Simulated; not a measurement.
# As2Rh2La2, r2SCAN: a self-consistent calculation at fixed positions

Program: an electronic-structure code (development build), plane waves with its own PAW datasets. The cell is strained, with displaced atoms. It was generated, and needn't be a real material.

## Input

Lengths are in Å, energies in eV and positions fractional. Keys for the starting density, mixing and convergence are left out.

```yaml
crystal:
  lattice:
    - [0.000902, 4.229047, -0.001414]
    - [4.226616, 0.000902, -0.010668]
    - [2.132805, 2.117499, -7.480179]
  atoms:
    - { symbol: As, position: [0.005818, 0.996916, 0.99811] }
    - { symbol: As, position: [0.75739, 0.25986, 0.500563] }
    - { symbol: Rh, position: [0.16755, 0.173452, 0.671378] }
    - { symbol: Rh, position: [0.90111, 0.3992, 0.17682] }
    - { symbol: La, position: [0.568622, 0.589016, 0.839503] }
    - { symbol: La, position: [0.33729, 0.83598, 0.336147] }
kpoints:
  mp_grid: { grid: [5, 5, 3], shift: [0.5, 0.5, 0.0] }
magnetization:
  spin_polarized: false
scf:
  occupations: { method: gaussian, width: 0.0268 }
  lower_state_search: "off"
hamiltonian:
  pseudopotentials: { kind: paw }
  xc: r2scan
basis:
  ecutwfc: 500
```

## Result

- Free energy: -35096.7258 eV per cell, -5849.4543 eV per atom (its zero depends on the PAW datasets)
- Energy extrapolated to zero smearing: -35096.7250 eV per cell
- Valence electrons: 86
- k-points at the start of the run: 38
- Spin: not polarised

Electrons near each atom are the smooth valence density's integral over a sphere (radii in Å: As 1.40, Rh 1.40, La 1.40). The spheres may overlap, only waves up to 11 Å⁻¹ are summed, and the values aren't ionic charges.

| Atom | Electrons |
|---|---|
| As 1 | 14.39 |
| As 2 | 14.42 |
| Rh 3 | 16.46 |
| Rh 4 | 16.45 |
| La 5 | 8.17 |
| La 6 | 8.17 |

Long-wave Fourier components of the smooth valence density, as its integral over the cell times exp(-iG·r), in electrons:

| h k l | d, Å | Re | Im |
|---|---|---|---|
| 0 0 1 | 7.474 | -0.32 | -0.13 |
| 0 1 1 | 4.072 | 5.79 | 21.3 |
| 1 0 1 | 4.070 | 22.1 | -5.18 |
| 1 0 0 | 4.069 | 21.0 | 5.07 |
| 0 1 0 | 4.062 | 4.66 | -22.7 |
| 0 0 2 | 3.737 | 3.42 | -10.5 |
| 0 1 2 | 3.231 | -6.32 | -1.68 |
| 1 0 2 | 3.225 | 3.90 | -5.00 |
| 1 0 -1 | 3.223 | 0.69 | 4.32 |
| 0 1 -1 | 3.215 | -2.70 | 3.95 |
| 1 1 1 | 2.990 | 0.15 | -1.01 |
| 1 -1 0 | 2.989 | -0.06 | 0.34 |
| 1 1 2 | 2.780 | 13.0 | 22.2 |
| 1 -1 -1 | 2.778 | 14.0 | -24.0 |

This state isn't known to be the ground state.
